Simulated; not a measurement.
# Br4Se4, revPBE: a self-consistent calculation at fixed positions

Program: an electronic-structure code (development build), plane waves with its own PAW datasets. The cell is a known structure type with other elements put in, at an estimated volume, with no exact symmetry. It was generated, and needn't be a real material.

## Input

Lengths are in Å, energies in eV and positions fractional. Keys for the starting density, mixing and convergence are left out.

```yaml
crystal:
  lattice:
    - [-14.22061505, -0.02986301, -0.16483282]
    - [0.02453058, -3.51218831, 2.73008776]
    - [0.03955769, 3.48111637, 2.6898735]
  atoms:
    - { symbol: Br, position: [0.848029, 0.944344, 0.047043] }
    - { symbol: Br, position: [0.169171, 0.057347, 0.93403] }
    - { symbol: Br, position: [0.668578, 0.400253, 0.59666] }
    - { symbol: Br, position: [0.338354, 0.578109, 0.474795] }
    - { symbol: Se, position: [0.959341, 0.200609, 0.41248] }
    - { symbol: Se, position: [0.046591, 0.404455, 0.183923] }
    - { symbol: Se, position: [0.543431, 0.674652, 0.923102] }
    - { symbol: Se, position: [0.451541, 0.875668, 0.662532] }
kpoints:
  mp_grid: { grid: [2, 4, 4], shift: [0.0, 0.5, 0.0] }
magnetization:
  spin_polarized: false
scf:
  occupations: { method: cold, width: 0.0531 }
  lower_state_search: "off"
hamiltonian:
  pseudopotentials: { kind: paw }
  xc: revpbe
basis:
  ecutwfc: 420
```

## Result

- Free energy: -33042.7961 eV per cell, -4130.3495 eV per atom (its zero depends on the PAW datasets)
- Energy extrapolated to zero smearing: -33042.7961 eV per cell
- Valence electrons: 92
- k-points at the start of the run: 16
- Spin: not polarised

Electrons near each atom are the smooth valence density's integral over a sphere (radii in Å: Br 1.40, Se 1.40). The spheres may overlap, only waves up to 11 Å⁻¹ are summed, and the values aren't ionic charges.

| Atom | Electrons |
|---|---|
| Br 1 | 6.09 |
| Br 2 | 6.04 |
| Br 3 | 6.03 |
| Br 4 | 6.32 |
| Se 5 | 15.51 |
| Se 6 | 15.45 |
| Se 7 | 15.22 |
| Se 8 | 15.55 |

Long-wave Fourier components of the smooth valence density, as its integral over the cell times exp(-iG·r), in electrons:

| h k l | d, Å | Re | Im |
|---|---|---|---|
| 1 0 0 | 14.218 | 0.43 | -1.24 |
| 2 0 0 | 7.109 | 38.7 | 0.52 |
| 3 0 0 | 4.739 | 0.99 | -0.91 |
| 0 1 0 | 4.307 | -2.57 | 0.40 |
| 0 0 1 | 4.259 | -0.70 | 0.84 |
| 1 -1 0 | 4.141 | -3.27 | 37.3 |
| 1 1 0 | 4.104 | 0.70 | -37.9 |
| 1 0 -1 | 4.104 | -1.63 | 35.4 |
| 1 0 1 | 4.057 | -2.03 | -32.8 |
| 2 -1 0 | 3.710 | 0.67 | 13.8 |
| 2 0 -1 | 3.688 | 0.48 | -14.2 |
| 2 1 0 | 3.658 | -6.06 | 15.9 |
| 2 0 1 | 3.620 | -1.98 | -19.5 |
| 4 0 0 | 3.554 | 12.0 | 1.22 |

This state isn't known to be the ground state.
